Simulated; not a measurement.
# Cl16Mg8, r2SCAN: a self-consistent calculation at fixed positions

Program: an electronic-structure code (development build), plane waves with its own PAW datasets. The cell is disordered. It was generated, and needn't be a real material.

## Input

Lengths are in Å, energies in eV and positions fractional. Keys for the starting density, mixing and convergence are left out.

```yaml
crystal:
  lattice:
    - [7.612193, 0.486965, -0.041308]
    - [0.821535, 7.960752, -0.998225]
    - [-0.363375, 0.011956, 9.485814]
  atoms:
    - { symbol: Cl, position: [0.639474, 0.57394, 0.729226] }
    - { symbol: Cl, position: [0.096719, 0.226908, 0.940184] }
    - { symbol: Cl, position: [0.814739, 0.108595, 0.418931] }
    - { symbol: Cl, position: [0.519936, 0.330268, 0.518214] }
    - { symbol: Cl, position: [0.305219, 0.287178, 0.723984] }
    - { symbol: Cl, position: [0.494202, 0.099968, 0.290399] }
    - { symbol: Cl, position: [0.148944, 0.145174, 0.214945] }
    - { symbol: Cl, position: [0.535189, 0.966358, 0.015975] }
    - { symbol: Cl, position: [0.954868, 0.096866, 0.684595] }
    - { symbol: Cl, position: [0.820594, 0.090049, 0.132513] }
    - { symbol: Cl, position: [0.850208, 0.790765, 0.591367] }
    - { symbol: Cl, position: [0.72594, 0.816062, 0.290094] }
    - { symbol: Cl, position: [0.837908, 0.913493, 0.869678] }
    - { symbol: Cl, position: [0.247743, 0.081472, 0.481275] }
    - { symbol: Cl, position: [0.697094, 0.639778, 0.013005] }
    - { symbol: Cl, position: [0.06463, 0.828173, 0.38412] }
    - { symbol: Mg, position: [0.959384, 0.492214, 0.223785] }
    - { symbol: Mg, position: [0.676767, 0.275397, 0.887665] }
    - { symbol: Mg, position: [0.065125, 0.579519, 0.866982] }
    - { symbol: Mg, position: [0.369788, 0.382895, 0.123201] }
    - { symbol: Mg, position: [0.490827, 0.932769, 0.702412] }
    - { symbol: Mg, position: [0.952512, 0.415087, 0.552836] }
    - { symbol: Mg, position: [0.444236, 0.670173, 0.417735] }
    - { symbol: Mg, position: [0.269076, 0.786114, 0.118856] }
kpoints:
  mp_grid: { grid: [3, 3, 2], shift: [0.0, 0.0, 0.5] }
magnetization:
  spin_polarized: false
scf:
  occupations: { method: fermi_dirac }
  lower_state_search: "off"
hamiltonian:
  pseudopotentials: { kind: paw }
  xc: r2scan
total_charge: 2
basis:
  ecutwfc: 500
```

## Result

- Free energy: -32760.9525 eV per cell, -1365.0397 eV per atom (its zero depends on the PAW datasets)
- Energy extrapolated to zero smearing: -32760.7030 eV per cell
- Valence electrons: 190
- k-points at the start of the run: 9
- Spin: not polarised

Electrons near each atom are the smooth valence density's integral over a sphere (radii in Å: Cl 1.28, Mg 1.40). The spheres may overlap, only waves up to 11 Å⁻¹ are summed, and the values aren't ionic charges.

| Atom | Electrons |
|---|---|
| Cl 1 | 6.15 |
| Cl 2 | 6.13 |
| Cl 3 | 6.05 |
| Cl 4 | 6.09 |
| Cl 5 | 6.14 |
| Cl 6 | 6.07 |
| Cl 7 | 6.12 |
| Cl 8 | 6.15 |
| Cl 9 | 6.09 |
| Cl 10 | 6.07 |
| Cl 11 | 6.12 |
| Cl 12 | 6.13 |
| Cl 13 | 6.14 |
| Cl 14 | 6.12 |
| Cl 15 | 6.13 |
| Cl 16 | 6.10 |
| Mg 17 | 8.44 |
| Mg 18 | 8.38 |
| Mg 19 | 8.46 |
| Mg 20 | 8.53 |
| Mg 21 | 8.38 |
| Mg 22 | 8.43 |
| Mg 23 | 8.43 |
| Mg 24 | 8.50 |

Long-wave Fourier components of the smooth valence density, as its integral over the cell times exp(-iG·r), in electrons:

| h k l | d, Å | Re | Im |
|---|---|---|---|
| 0 0 1 | 9.414 | 1.32 | -4.78 |
| 0 1 0 | 7.896 | 8.33 | -6.23 |
| 1 0 0 | 7.521 | 2.13 | 9.47 |
| 0 1 -1 | 6.446 | -10.7 | 2.76 |
| 1 1 0 | 5.946 | -14.0 | 0.50 |
| 1 0 -1 | 5.944 | 11.4 | -1.04 |
| 1 0 1 | 5.811 | -13.3 | -0.15 |
| 0 1 1 | 5.719 | 1.52 | -6.10 |
| 1 1 -1 | 5.295 | -4.02 | 14.1 |
| 1 -1 0 | 5.054 | -0.31 | 6.79 |
| 1 1 1 | 4.796 | -1.85 | 2.91 |
| 0 0 2 | 4.707 | -0.79 | -2.81 |
| 1 -1 1 | 4.572 | -4.84 | 7.64 |
| 1 -1 -1 | 4.342 | -7.93 | 1.39 |

This state isn't known to be the ground state.
